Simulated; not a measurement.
# Ti2I2, r2SCAN: a self-consistent calculation at fixed positions

Program: an electronic-structure code (development build), plane waves with its own PAW datasets. The cell is a known structure type with other elements put in, then strained and with its atoms displaced. It was generated, and needn't be a real material.

## Input

Lengths are in Å, energies in eV and positions fractional. Keys for the starting density, mixing and convergence are left out.

```yaml
crystal:
  lattice:
    - [3.467616, 0.130918, 0.054272]
    - [-1.620429, 3.18802, 0.033539]
    - [-1.55105, 1.206174, 10.333373]
  atoms:
    - { symbol: Ti, position: [0.201472, 0.786129, 0.631628] }
    - { symbol: Ti, position: [0.798045, 0.2215, 0.370677] }
    - { symbol: I, position: [0.38855, 0.596792, 0.180208] }
    - { symbol: I, position: [0.614986, 0.397941, 0.830482] }
kpoints:
  mp_grid: { grid: [6, 6, 2], shift: [0.0, 0.0, 0.0] }
magnetization:
  spin_polarized: false
scf:
  occupations: { method: fermi_dirac }
  lower_state_search: "off"
hamiltonian:
  pseudopotentials: { kind: paw }
  xc: r2scan
basis:
  ecutwfc: 500
```

## Result

- Free energy: -20065.3127 eV per cell, -5016.3282 eV per atom (its zero depends on the PAW datasets)
- Energy extrapolated to zero smearing: -20065.2633 eV per cell
- Valence electrons: 58
- k-points at the start of the run: 40
- Spin: not polarised

Electrons near each atom are the smooth valence density's integral over a sphere (radii in Å: Ti 1.40, I 1.40). The spheres may overlap, only waves up to 11 Å⁻¹ are summed, and the values aren't ionic charges.

| Atom | Electrons |
|---|---|
| Ti 1 | 10.42 |
| Ti 2 | 10.47 |
| I 3 | 15.19 |
| I 4 | 15.17 |

Long-wave Fourier components of the smooth valence density, as its integral over the cell times exp(-iG·r), in electrons:

| h k l | d, Å | Re | Im |
|---|---|---|---|
| 0 0 1 | 10.332 | -0.90 | -0.38 |
| 0 0 2 | 5.166 | -17.5 | 1.14 |
| 0 0 3 | 3.444 | -9.97 | 1.98 |
| 0 1 0 | 3.216 | -14.3 | -0.37 |
| 0 1 1 | 3.199 | -9.66 | 0.36 |
| 1 0 0 | 3.146 | -11.5 | 0.20 |
| 1 0 -1 | 3.060 | -8.26 | -0.01 |
| 1 0 1 | 2.961 | -11.6 | 0.78 |
| 0 1 -1 | 2.957 | -9.54 | -1.03 |
| 1 -1 -1 | 2.951 | -11.7 | 0.02 |
| 0 1 2 | 2.918 | 32.2 | -1.46 |
| 1 -1 0 | 2.917 | -7.66 | -0.44 |
| 1 -1 -2 | 2.763 | -10.1 | -0.39 |
| 1 0 -2 | 2.760 | 30.6 | 1.21 |

This state isn't known to be the ground state.
